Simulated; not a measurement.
# Pt5AsMnNbF3, r2SCAN: a self-consistent calculation at fixed positions

Program: an electronic-structure code (development build), plane waves with its own PAW datasets. The cell is a stack of two films. It was generated, and needn't be a real material.

## Input

Lengths are in Å, energies in eV and positions fractional. Keys for the starting density, mixing and convergence are left out.

```yaml
crystal:
  lattice:
    - [3.892502, -0.018865, -0.015063]
    - [0.018865, -3.871261, -0.011987]
    - [-0.044352, 0.035296, 11.401401]
  atoms:
    - { symbol: Pt, position: [0.404823, 0.491935, 0.098597] }
    - { symbol: Pt, position: [0.913091, 0.924169, 0.077782] }
    - { symbol: Pt, position: [0.424733, 0.477438, 0.361941] }
    - { symbol: Pt, position: [0.930917, 0.888522, 0.364153] }
    - { symbol: Pt, position: [0.901495, 0.429099, 0.540819] }
    - { symbol: As, position: [0.935581, 0.43792, 0.226833] }
    - { symbol: Mn, position: [0.461566, 0.960402, 0.529853], spin: 4.5 }
    - { symbol: Nb, position: [0.858588, 0.065819, 0.871534], spin: 1.0 }
    - { symbol: F, position: [0.843127, 0.576366, 0.882724] }
    - { symbol: F, position: [0.401591, 0.089131, 0.872907] }
    - { symbol: F, position: [0.855657, 0.136706, 0.706404] }
kpoints:
  mp_grid: { grid: [5, 5, 2], shift: [0.5, 0.5, 0.0] }
magnetization:
  spin_polarized: true
scf:
  occupations: { method: fermi_dirac, width: 0.0138 }
hamiltonian:
  pseudopotentials: { kind: paw }
  xc: r2scan
basis:
  ecutwfc: 500
```

## Result

- Free energy: -78445.3530 eV per cell, -7131.3957 eV per atom (its zero depends on the PAW datasets)
- Energy extrapolated to zero smearing: -78445.3519 eV per cell
- Valence electrons: 154
- k-points at the start of the run: 26
- Spin: collinear
- Total spin moment of the cell: about 6.0 μB

Electrons near each atom are the smooth valence density's integral over a sphere (radii in Å: Pt 1.40, As 1.40, Mn 1.40, Nb 1.40, F 0.96). The spheres may overlap, only waves up to 11 Å⁻¹ are summed, and the values aren't ionic charges. The spin moments are the program's own, from other spheres that don't overlap.

| Atom | Electrons | Spin moment, μB |
|---|---|---|
| Pt 1 | 17.19 | 0.03 |
| Pt 2 | 17.29 | -0.02 |
| Pt 3 | 17.33 | 0.12 |
| Pt 4 | 17.35 | 0.10 |
| Pt 5 | 17.06 | 0.19 |
| As 6 | 14.85 | 0.00 |
| Mn 7 | 14.18 | 4.18 |
| Nb 8 | 12.42 | 0.36 |
| F 9 | 6.88 | 0.02 |
| F 10 | 6.90 | 0.02 |
| F 11 | 6.80 | 0.03 |

Long-wave Fourier components of the smooth valence density, as its integral over the cell times exp(-iG·r), in electrons:

| h k l | d, Å | Re | Im |
|---|---|---|---|
| 0 0 1 | 11.401 | -5.62 | -26.7 |
| 0 0 2 | 5.700 | 17.0 | 6.83 |
| 1 0 0 | 3.892 | 17.9 | 21.2 |
| 0 1 0 | 3.871 | -4.17 | -3.45 |
| 0 0 3 | 3.800 | -14.0 | -3.43 |
| 1 0 -1 | 3.692 | 13.2 | 3.38 |
| 1 0 1 | 3.675 | -3.63 | -1.95 |
| 0 1 -1 | 3.672 | -6.98 | -21.7 |
| 0 1 1 | 3.659 | 14.7 | 23.8 |
| 1 0 -2 | 3.226 | -8.69 | -1.27 |
| 0 1 -2 | 3.212 | 12.0 | -0.46 |
| 1 0 2 | 3.203 | -12.6 | -3.69 |
| 0 1 2 | 3.193 | 5.06 | 16.4 |
| 0 0 4 | 2.850 | -24.9 | -27.5 |

This state isn't known to be the ground state.
